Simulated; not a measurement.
# GdNi2Al5, r2SCAN: a self-consistent calculation at fixed positions

Program: an electronic-structure code (development build), plane waves with its own PAW datasets. The cell is a known structure type with other elements put in, at an estimated volume. It was generated, and needn't be a real material.

## Input

Lengths are in Å, energies in eV and positions fractional. Keys for the starting density, mixing and convergence are left out.

```yaml
crystal:
  lattice:
    - [0.0, 0.0, 4.01212168]
    - [3.52418768, -4.81193049, 2.00606084]
    - [3.52418768, 4.81193049, -2.00606084]
  atoms:
    - { symbol: Gd, position: [0.0, 0.0, 0.0] }
    - { symbol: Ni, position: [0.7629, 0.7371, 0.2629] }
    - { symbol: Ni, position: [0.2371, 0.2629, 0.7371] }
    - { symbol: Al, position: [0.3413, 0.8486, 0.5312] }
    - { symbol: Al, position: [0.6587, 0.1514, 0.4688] }
    - { symbol: Al, position: [0.6587, 0.5312, 0.8486] }
    - { symbol: Al, position: [0.3413, 0.4688, 0.1514] }
    - { symbol: Al, position: [0.0, 0.5, 0.5] }
kpoints:
  mp_grid: { grid: [5, 3, 3], shift: [0.5, 0.5, 0.5] }
magnetization:
  spin_polarized: true
scf:
  occupations: { method: fermi_dirac }
hamiltonian:
  pseudopotentials: { kind: paw }
  xc: r2scan
basis:
  ecutwfc: 500
```

## Result

- Free energy: -23743.5968 eV per cell, -2967.9496 eV per atom (its zero depends on the PAW datasets)
- Energy extrapolated to zero smearing: -23743.5554 eV per cell
- Valence electrons: 69
- k-points at the start of the run: 16
- Spin: collinear
- Total spin moment of the cell: about 7.1 μB

Electrons near each atom are the smooth valence density's integral over a sphere (radii in Å: Gd 1.40, Ni 1.38, Al 1.40). The spheres may overlap, only waves up to 11 Å⁻¹ are summed, and the values aren't ionic charges. The spin moments are the program's own, from other spheres that don't overlap.

| Atom | Electrons | Spin moment, μB |
|---|---|---|
| Gd 1 | 15.58 | 7.11 |
| Ni 2 | 18.01 | 0.01 |
| Ni 3 | 18.01 | 0.01 |
| Al 4 | 2.24 | -0.01 |
| Al 5 | 2.24 | -0.01 |
| Al 6 | 2.24 | -0.01 |
| Al 7 | 2.24 | -0.01 |
| Al 8 | 2.35 | -0.01 |

Long-wave Fourier components of the smooth valence density, as its integral over the cell times exp(-iG·r), in electrons:

| h k l | d, Å | Re | Im |
|---|---|---|---|
| 0 0 1 | 5.686 | 8.79 | 0.00 |
| 0 1 0 | 5.686 | 8.79 | 0.00 |
| 0 1 -1 | 4.812 | -18.8 | 0.00 |
| 1 1 -1 | 3.703 | 13.3 | 0.00 |
| 1 0 0 | 3.703 | 13.3 | 0.00 |
| 0 1 1 | 3.524 | 39.4 | 0.00 |
| 1 0 -1 | 3.487 | -17.3 | 0.00 |
| 1 1 0 | 3.487 | -17.3 | 0.00 |
| 0 1 -2 | 2.920 | 16.8 | 0.00 |
| 0 2 -1 | 2.920 | 16.8 | 0.00 |
| 0 0 2 | 2.843 | -15.5 | 0.00 |
| 0 2 0 | 2.843 | -15.5 | 0.00 |
| 1 0 1 | 2.824 | 35.3 | 0.00 |
| 1 1 -2 | 2.824 | 35.3 | 0.00 |

This state isn't known to be the ground state.
